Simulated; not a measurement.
# SeNH3, a composed functional: a self-consistent calculation at fixed positions

Program: an electronic-structure code (development build), plane waves with its own PAW datasets. The system is an isolated atom, molecule or cluster in a periodic box.

## Input

Lengths are in Å, energies in eV and positions fractional. Keys for the starting density, mixing and convergence are left out.

```yaml
crystal:
  lattice:
    - [14.365529, 0.0, 0.0]
    - [0.0, 13.586284, 0.0]
    - [0.0, 0.0, 13.636077]
  atoms:
    - { symbol: Se, position: [0.515391685, 0.453079305, 0.56838161] }
    - { symbol: "N", position: [0.421315025, 0.511678156, 0.482278871] }
    - { symbol: H, position: [0.590298298, 0.433200248, 0.479704213] }
    - { symbol: H, position: [0.409701702, 0.460735639, 0.43161839] }
    - { symbol: H, position: [0.45803578, 0.566799752, 0.440669436] }
kpoints:
  mp_grid: { grid: [1, 1, 1], shift: [0.0, 0.0, 0.0] }
magnetization:
  spin_polarized: false
scf:
  occupations: { method: gaussian, width: 0.0154 }
  lower_state_search: "off"
hamiltonian:
  pseudopotentials: { kind: paw }
  xc: { exchange: rpw86, correlation: lyp }
basis:
  ecutwfc: 420
```

## Result

- Free energy: -5939.1256 eV per cell, -1187.8251 eV per atom (its zero depends on the PAW datasets)
- Energy extrapolated to zero smearing: -5939.1256 eV per cell
- Valence electrons: 24
- k-points at the start of the run: 1
- Spin: not polarised

Electrons near each atom are the smooth valence density's integral over a sphere (radii in Å: Se 1.40, N 1.02, H 0.66). The spheres may overlap, only waves up to 11 Å⁻¹ are summed, and the values aren't ionic charges.

| Atom | Electrons |
|---|---|
| Se 1 | 14.99 |
| N 2 | 5.17 |
| H 3 | 0.62 |
| H 4 | 1.02 |
| H 5 | 0.87 |

Long-wave Fourier components of the smooth valence density, as its integral over the cell times exp(-iG·r), in electrons:

| h k l | d, Å | Re | Im |
|---|---|---|---|
| 1 0 0 | 14.366 | -22.5 | -1.12 |
| 0 0 1 | 13.636 | -21.9 | 5.21 |
| 0 1 0 | 13.586 | -22.5 | -4.39 |
| 1 0 1 | 9.890 | 19.4 | -4.04 |
| 1 0 -1 | 9.890 | 21.5 | 6.39 |
| 1 1 0 | 9.871 | 21.9 | 5.43 |
| 1 -1 0 | 9.871 | 20.3 | -3.11 |
| 0 1 1 | 9.624 | 22.4 | -0.94 |
| 0 1 -1 | 9.624 | 18.7 | 8.75 |
| 1 1 1 | 7.996 | -20.8 | -0.03 |
| 1 1 -1 | 7.996 | -19.2 | -9.98 |
| 1 -1 1 | 7.996 | -15.6 | 7.32 |
| 1 -1 -1 | 7.996 | -21.3 | -2.14 |
| 2 0 0 | 7.183 | 18.5 | 1.53 |

This state isn't known to be the ground state.
